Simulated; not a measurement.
# NH3, a composed functional: a self-consistent calculation at fixed positions

Program: an electronic-structure code (development build), plane waves with its own PAW datasets. The system is an isolated atom, molecule or cluster in a periodic box.

## Input

Lengths are in Å, energies in eV and positions fractional. Keys for the starting density, mixing and convergence are left out.

```yaml
crystal:
  lattice:
    - [8.550861, 0.0, 0.0]
    - [0.0, 8.824934, 0.0]
    - [0.0, 0.0, 7.805953]
  atoms:
    - { symbol: "N", position: [0.511799229, 0.493633262, 0.460024265] }
    - { symbol: H, position: [0.580050769, 0.593092981, 0.492236885] }
    - { symbol: H, position: [0.562238517, 0.406907019, 0.468067387] }
    - { symbol: H, position: [0.419949231, 0.509486059, 0.539975735] }
kpoints:
  mp_grid: { grid: [1, 1, 1], shift: [0, 0, 0] }
magnetization:
  spin_polarized: false
scf:
  occupations: { method: gaussian, width: 0.0108 }
hamiltonian:
  pseudopotentials: { kind: paw }
  xc: { preset: r2scan0, exx: 0.094 }
basis:
  ecutwfc: 500
```

## Result

- Free energy: -432.8752 eV per cell, -108.2188 eV per atom (its zero depends on the PAW datasets)
- Valence electrons: 8
- k-points at the start of the run: 1
- Spin: not polarised

Electrons near each atom are the smooth valence density's integral over a sphere (radii in Å: N 1.02, H 0.66). The spheres may overlap, only waves up to 11 Å⁻¹ are summed, and the values aren't ionic charges.

| Atom | Electrons |
|---|---|
| N 1 | 5.54 |
| H 2 | 0.85 |
| H 3 | 1.26 |
| H 4 | 0.97 |

Long-wave Fourier components of the smooth valence density, as its integral over the cell times exp(-iG·r), in electrons:

| h k l | d, Å | Re | Im |
|---|---|---|---|
| 0 1 0 | 8.825 | -7.37 | -0.15 |
| 1 0 0 | 8.551 | -7.32 | 0.66 |
| 0 0 1 | 7.806 | -7.20 | -1.34 |
| 1 1 0 | 6.141 | 6.75 | -0.38 |
| 1 -1 0 | 6.141 | 6.78 | -0.70 |
| 0 1 1 | 5.847 | 6.55 | 1.37 |
| 0 1 -1 | 5.847 | 6.73 | -1.11 |
| 1 0 1 | 5.765 | 6.79 | 0.65 |
| 1 0 -1 | 5.765 | 6.41 | -1.88 |
| 1 1 1 | 4.826 | -6.18 | -0.83 |
| 1 1 -1 | 4.826 | -6.00 | 1.55 |
| 1 -1 1 | 4.826 | -6.37 | -0.51 |
| 1 -1 -1 | 4.826 | -5.86 | 1.81 |
| 0 2 0 | 4.412 | 5.79 | 0.27 |

This state isn't known to be the ground state.
